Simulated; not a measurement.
# Rh2Nb, r2SCAN: a self-consistent calculation at fixed positions

Program: an electronic-structure code (development build), plane waves with its own PAW datasets. The cell is a crystal's, with a point defect. It was generated, and needn't be a real material.

## Input

Lengths are in Å, energies in eV and positions fractional. Keys for the starting density, mixing and convergence are left out.

```yaml
crystal:
  lattice:
    - [2.783227, -0.039099, -3.740269]
    - [-0.015711, 2.801424, 0.017451]
    - [2.807404, 0.007678, 3.758308]
  atoms:
    - { symbol: Rh, position: [0.998545, 0.494129, 0.482017] }
    - { symbol: Rh, position: [0.494037, 0.513349, 0.00501] }
    - { symbol: Nb, position: [0.984741, 0.982232, 0.004358] }
kpoints:
  mp_grid: { grid: [4, 6, 4], shift: [0.5, 0.0, 0.5] }
magnetization:
  spin_polarized: false
scf:
  occupations: { method: fermi_dirac, width: 0.0328 }
  lower_state_search: "off"
hamiltonian:
  pseudopotentials: { kind: paw }
  xc: r2scan
basis:
  ecutwfc: 500
```

## Result

- Free energy: -17392.7977 eV per cell, -5797.5992 eV per atom (its zero depends on the PAW datasets)
- Energy extrapolated to zero smearing: -17392.7890 eV per cell
- Valence electrons: 47
- k-points at the start of the run: 48
- Spin: not polarised

Electrons near each atom are the smooth valence density's integral over a sphere (radii in Å: Rh 1.40, Nb 1.40). The spheres may overlap, only waves up to 11 Å⁻¹ are summed, and the values aren't ionic charges.

| Atom | Electrons |
|---|---|
| Rh 1 | 16.26 |
| Rh 2 | 16.26 |
| Nb 3 | 11.41 |

Long-wave Fourier components of the smooth valence density, as its integral over the cell times exp(-iG·r), in electrons:

| h k l | d, Å | Re | Im |
|---|---|---|---|
| 0 0 1 | 4.496 | 9.40 | -2.26 |
| 1 0 0 | 4.468 | 9.25 | 0.52 |
| 1 0 -1 | 3.749 | -16.7 | 1.50 |
| 0 1 0 | 2.801 | -14.0 | 1.18 |
| 1 0 1 | 2.795 | -13.7 | -0.90 |
| 1 -1 0 | 2.391 | 4.83 | 1.16 |
| 0 1 -1 | 2.379 | 4.79 | 0.50 |
| 0 1 1 | 2.376 | 4.79 | 2.66 |
| 1 1 0 | 2.356 | 4.67 | 0.21 |
| 1 0 -2 | 2.287 | 4.42 | -1.83 |
| 2 0 -1 | 2.276 | 4.46 | 2.63 |
| 1 -1 -1 | 2.257 | 20.1 | 0.15 |
| 0 0 2 | 2.248 | 20.2 | 1.06 |
| 2 0 0 | 2.234 | 20.2 | 1.58 |

This state isn't known to be the ground state.
